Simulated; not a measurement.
# Ge2Lu2Au2, r2SCAN: a self-consistent calculation at fixed positions

Program: an electronic-structure code (development build), plane waves with its own PAW datasets. The cell is disordered. It was generated, and needn't be a real material.

## Input

Lengths are in Å, energies in eV and positions fractional. Keys for the starting density, mixing and convergence are left out.

```yaml
crystal:
  lattice:
    - [5.37155, -0.673201, 0.4311]
    - [0.765684, 4.580991, 0.245153]
    - [-0.761562, 0.045438, 4.725439]
  atoms:
    - { symbol: Ge, position: [0.017953, 0.332299, 0.2966] }
    - { symbol: Ge, position: [0.941582, 0.259349, 0.806894] }
    - { symbol: Lu, position: [0.432285, 0.014123, 0.975073] }
    - { symbol: Lu, position: [0.762948, 0.790484, 0.52115] }
    - { symbol: Au, position: [0.248119, 0.805805, 0.460114] }
    - { symbol: Au, position: [0.462206, 0.315242, 0.466297] }
kpoints:
  mp_grid: { grid: [4, 4, 4], shift: [0.0, 0.0, 0.5] }
magnetization:
  spin_polarized: false
scf:
  occupations: { method: cold, width: 0.0121 }
  lower_state_search: "off"
hamiltonian:
  pseudopotentials: { kind: paw }
  xc: r2scan
basis:
  ecutwfc: 500
```

## Result

- Free energy: -64420.0443 eV per cell, -10736.6741 eV per atom (its zero depends on the PAW datasets)
- Energy extrapolated to zero smearing: -64420.0443 eV per cell
- Valence electrons: 116
- k-points at the start of the run: 32
- Spin: not polarised

Electrons near each atom are the smooth valence density's integral over a sphere (radii in Å: Ge 1.40, Lu 1.40, Au 1.40). The spheres may overlap, only waves up to 11 Å⁻¹ are summed, and the values aren't ionic charges.

| Atom | Electrons |
|---|---|
| Ge 1 | 13.26 |
| Ge 2 | 13.18 |
| Lu 3 | 23.00 |
| Lu 4 | 23.17 |
| Au 5 | 18.29 |
| Au 6 | 18.29 |

Long-wave Fourier components of the smooth valence density, as the integral over the cell of the density times exp(-iG·r), in electrons:

| h k l | d, Å | Re | Im |
|---|---|---|---|
| 1 0 0 | 5.407 | -9.95 | -4.21 |
| 0 0 1 | 4.768 | -29.6 | -1.22 |
| 0 1 0 | 4.643 | 18.6 | -3.25 |
| 1 0 -1 | 3.731 | 4.90 | -8.07 |
| 1 1 0 | 3.609 | -23.7 | -9.95 |
| 1 -1 0 | 3.442 | -10.7 | -1.98 |
| 1 0 1 | 3.439 | -15.1 | -9.06 |
| 0 1 1 | 3.393 | 14.9 | -12.7 |
| 0 1 -1 | 3.263 | 15.6 | -27.7 |
| 1 1 -1 | 2.912 | -12.2 | -19.7 |
| 1 -1 -1 | 2.905 | -25.7 | 1.19 |
| 1 1 1 | 2.844 | -6.72 | -18.5 |
| 2 0 0 | 2.704 | 9.30 | 23.4 |
| 1 -1 1 | 2.689 | -28.0 | 2.73 |

This state isn't known to be the ground state.
